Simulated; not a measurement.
# TiB2, HSE06: a self-consistent calculation at fixed positions

Program: an electronic-structure code (development build), plane waves with its own PAW datasets. The cell is strained, with displaced atoms. It was generated, and needn't be a real material.

## Input

Lengths are in Å, energies in eV and positions fractional. Keys for the starting density, mixing and convergence are left out.

```yaml
crystal:
  lattice:
    - [1.491659, 2.583377, 0.000241]
    - [-1.491582, 2.583333, 0.000242]
    - [-2.0e-06, 0.000298, 3.186329]
  atoms:
    - { symbol: Ti, position: [0.003104, 0.972336, 0.036855] }
    - { symbol: B, position: [0.335672, 0.321815, 0.510459] }
    - { symbol: B, position: [0.588803, 0.725323, 0.464073] }
kpoints:
  mp_grid: { grid: [4, 4, 3], shift: [0, 0, 0] }
magnetization:
  spin_polarized: false
scf:
  occupations: { method: fermi_dirac }
hamiltonian:
  pseudopotentials: { kind: paw }
  xc: hse06
basis:
  ecutwfc: 420
```

## Result

The hybrid ran on the mesh above. Its free energy and density were then corrected to a 7×7×6 mesh, by adding the change that a PBE run showed between the two meshes.

- Free energy: -2813.6047 eV per cell, -937.8682 eV per atom (its zero depends on the PAW datasets)
- Valence electrons: 18
- k-points at the start of the run: 26
- Spin: not polarised

Electrons near each atom are the smooth valence density's integral over a sphere (radii in Å: Ti 1.40, B 1.15). The spheres may overlap, only waves up to 11 Å⁻¹ are summed, and the values aren't ionic charges.

| Atom | Electrons |
|---|---|
| Ti 1 | 11.65 |
| B 2 | 3.62 |
| B 3 | 3.68 |

Long-wave Fourier components of the smooth valence density, as its integral over the cell times exp(-iG·r), in electrons:

| h k l | d, Å | Re | Im |
|---|---|---|---|
| 0 0 1 | 3.186 | 4.40 | -2.07 |
| 1 0 0 | 2.583 | 4.78 | -0.52 |
| 0 1 0 | 2.583 | 5.64 | 1.21 |
| 1 1 0 | 2.583 | 5.21 | 0.88 |
| 1 1 1 | 2.007 | 5.11 | -0.30 |
| 1 0 1 | 2.007 | 5.51 | -0.86 |
| 0 1 1 | 2.007 | 5.21 | -0.31 |
| 1 0 -1 | 2.007 | 5.37 | 1.12 |
| 0 1 -1 | 2.007 | 4.46 | 1.83 |
| 1 1 -1 | 2.006 | 5.10 | 1.79 |
| 0 0 2 | 1.593 | 3.28 | -1.38 |
| 1 -1 0 | 1.492 | 2.88 | -0.52 |
| 2 1 0 | 1.492 | 2.98 | 0.43 |
| 1 2 0 | 1.492 | 2.78 | 0.94 |

This state isn't known to be the ground state.
